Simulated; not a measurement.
# O6TbBa2H, r2SCAN +U: a self-consistent calculation at fixed positions

Program: an electronic-structure code (development build), plane waves with its own PAW datasets. The cell is a known structure type with other elements put in, at an estimated volume. It was generated, and needn't be a real material.

## Input

Lengths are in Å, energies in eV and positions fractional. Keys for the starting density, mixing and convergence are left out.

```yaml
crystal:
  lattice:
    - [0.0, 5.83084383, 0.0]
    - [5.83084383, 0.0, 0.0]
    - [2.91542241, 2.91542241, -4.12829632]
  atoms:
    - { symbol: O, position: [0.275, 0.211, 0.0] }
    - { symbol: O, position: [0.211, 0.725, 0.0] }
    - { symbol: O, position: [0.725, 0.789, 0.0] }
    - { symbol: O, position: [0.789, 0.275, 0.0] }
    - { symbol: Tb, position: [0.5, 0.5, 0.0], spin: 6.0 }
    - { symbol: Ba, position: [0.75, 0.25, 0.5] }
    - { symbol: Ba, position: [0.25, 0.75, 0.5] }
    - { symbol: H, position: [0.0, 0.0, 0.0] }
    - { symbol: O, position: [0.223, 0.223, 0.554] }
    - { symbol: O, position: [0.777, 0.777, 0.446] }
kpoints:
  mp_grid: { grid: [4, 4, 4], shift: [0.0, 0.0, 0.5] }
magnetization:
  spin_polarized: true
scf:
  occupations: { method: fermi_dirac }
hamiltonian:
  pseudopotentials: { kind: paw }
  xc: r2scan
  hubbard: { projectors: atomic, sites: [{ species: Tb, l: f, u_eff: 3.14 }] }
basis:
  ecutwfc: 500
```

## Result

- Free energy: -25313.3796 eV per cell, -2531.3380 eV per atom (its zero depends on the PAW datasets)
- Energy extrapolated to zero smearing: -25313.2964 eV per cell
- Valence electrons: 76
- k-points at the start of the run: 32 (the crystal's symmetry wasn't imposed)
- Spin: collinear
- Total spin moment of the cell: about 4.0 μB

Electrons near each atom are the smooth valence density's integral over a sphere (radii in Å: O 0.95, Tb 1.40, Ba 1.40, H 0.66). The spheres may overlap, only waves up to 11 Å⁻¹ are summed, and the values aren't ionic charges. The spin moments are the program's own, from other spheres that don't overlap.

| Atom | Electrons | Spin moment, μB |
|---|---|---|
| O 1 | 5.54 | -0.41 |
| O 2 | 5.54 | -0.41 |
| O 3 | 5.54 | -0.41 |
| O 4 | 5.54 | -0.41 |
| Tb 5 | 17.05 | 6.47 |
| Ba 6 | 7.38 | 0.01 |
| Ba 7 | 7.38 | 0.01 |
| H 8 | 0.30 | 0.07 |
| O 9 | 5.49 | -0.46 |
| O 10 | 5.49 | -0.46 |

Eigenvalues of the Hubbard occupation matrices (spin up; spin down):

- Tb 5 4f: 0.99 0.99 0.99 0.99 0.99 0.99 0.99; 0.00 0.04 0.04 0.06 0.12 0.20 0.20

Long-wave Fourier components of the smooth valence density, as its integral over the cell times exp(-iG·r), in electrons:

| h k l | d, Å | Re | Im |
|---|---|---|---|
| 0 1 1 | 4.763 | -11.4 | 0.00 |
| 1 0 1 | 4.763 | -11.4 | 0.00 |
| 0 1 0 | 4.763 | -11.4 | 0.00 |
| 1 0 0 | 4.763 | -11.4 | 0.00 |
| 0 0 1 | 4.128 | 14.7 | 0.00 |
| 1 -1 0 | 4.123 | 13.2 | 0.00 |
| 1 1 1 | 4.123 | 13.2 | 0.00 |
| 1 1 2 | 2.917 | 8.97 | 0.00 |
| 1 -1 1 | 2.917 | 8.97 | 0.00 |
| 1 -1 -1 | 2.917 | 8.97 | 0.00 |
| 1 1 0 | 2.917 | 8.97 | 0.00 |
| 0 2 1 | 2.915 | 10.6 | 0.00 |
| 2 0 1 | 2.915 | 10.6 | 0.00 |
| 0 1 2 | 2.489 | -12.4 | 0.00 |

This state isn't known to be the ground state. An open f shell has many self-consistent states, and a run often ends in a higher one.
